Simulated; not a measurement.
# Yb2Au2Sb2, r2SCAN: a self-consistent calculation at fixed positions

Program: an electronic-structure code (development build), plane waves with its own PAW datasets. The cell is a slab in vacuum. It was generated, and needn't be a real material.

## Input

Lengths are in Å, energies in eV and positions fractional. Keys for the starting density, mixing and convergence are left out.

```yaml
crystal:
  lattice:
    - [4.53205, 0.0, 0.0]
    - [-2.473912, -8.948936, 0.0]
    - [0.0, 0.0, 14.271181]
  atoms:
    - { symbol: Yb, position: [0.69595, 0.393567, 0.181122], spin: 1.0 }
    - { symbol: Yb, position: [0.90169, 0.79717, 0.058975], spin: 1.0 }
    - { symbol: Au, position: [0.077664, 0.163989, 0.148542], spin: 0.0 }
    - { symbol: Au, position: [0.36267, 0.698809, 0.194051], spin: 0.0 }
    - { symbol: Sb, position: [0.268727, 0.535241, 0.05238], spin: 0.0 }
    - { symbol: Sb, position: [0.518745, 0.041351, 0.083358], spin: 0.0 }
kpoints:
  mp_grid: { grid: [4, 2, 1], shift: [0.0, 0.5, 0.0] }
magnetization:
  spin_polarized: true
scf:
  occupations: { method: gaussian, width: 0.0553 }
hamiltonian:
  pseudopotentials: { kind: paw }
  xc: r2scan
basis:
  ecutwfc: 500
```

## Result

- Free energy: -66937.3994 eV per cell, -11156.2332 eV per atom (its zero depends on the PAW datasets)
- Energy extrapolated to zero smearing: -66937.3993 eV per cell
- Valence electrons: 116
- k-points at the start of the run: 4
- Spin: collinear
- Total spin moment of the cell: about 0.5 μB

Electrons near each atom are the smooth valence density's integral over a sphere (radii in Å: Yb 1.40, Au 1.40, Sb 1.40). The spheres may overlap, only waves up to 11 Å⁻¹ are summed, and the values aren't ionic charges. The spin moments are the program's own, from other spheres that don't overlap.

| Atom | Electrons | Spin moment, μB |
|---|---|---|
| Yb 1 | 21.95 | 0.05 |
| Yb 2 | 21.97 | 0.12 |
| Au 3 | 17.87 | 0.03 |
| Au 4 | 17.87 | 0.00 |
| Sb 5 | 13.21 | 0.01 |
| Sb 6 | 13.15 | 0.04 |

Long-wave Fourier components of the smooth valence density, as the integral over the cell of the density times exp(-iG·r), in electrons:

| h k l | d, Å | Re | Im |
|---|---|---|---|
| 0 0 1 | 14.271 | 75.7 | -74.2 |
| 0 1 0 | 8.949 | -7.57 | 8.61 |
| 0 1 1 | 7.582 | -1.07 | 19.4 |
| 0 1 -1 | 7.582 | 2.91 | 1.49 |
| 0 0 2 | 7.136 | 1.11 | -79.6 |
| 0 1 2 | 5.579 | 12.0 | 16.7 |
| 0 1 -2 | 5.579 | 13.6 | 15.2 |
| 0 0 3 | 4.757 | -32.3 | -32.1 |
| 0 2 0 | 4.474 | -10.4 | -3.29 |
| 1 -1 0 | 4.417 | 1.70 | 0.23 |
| 1 0 0 | 4.368 | 0.13 | 1.03 |
| 0 2 1 | 4.269 | -5.46 | 7.85 |
| 0 2 -1 | 4.269 | -0.88 | -12.6 |
| 1 -1 1 | 4.219 | 5.79 | 2.42 |

This state isn't known to be the ground state.
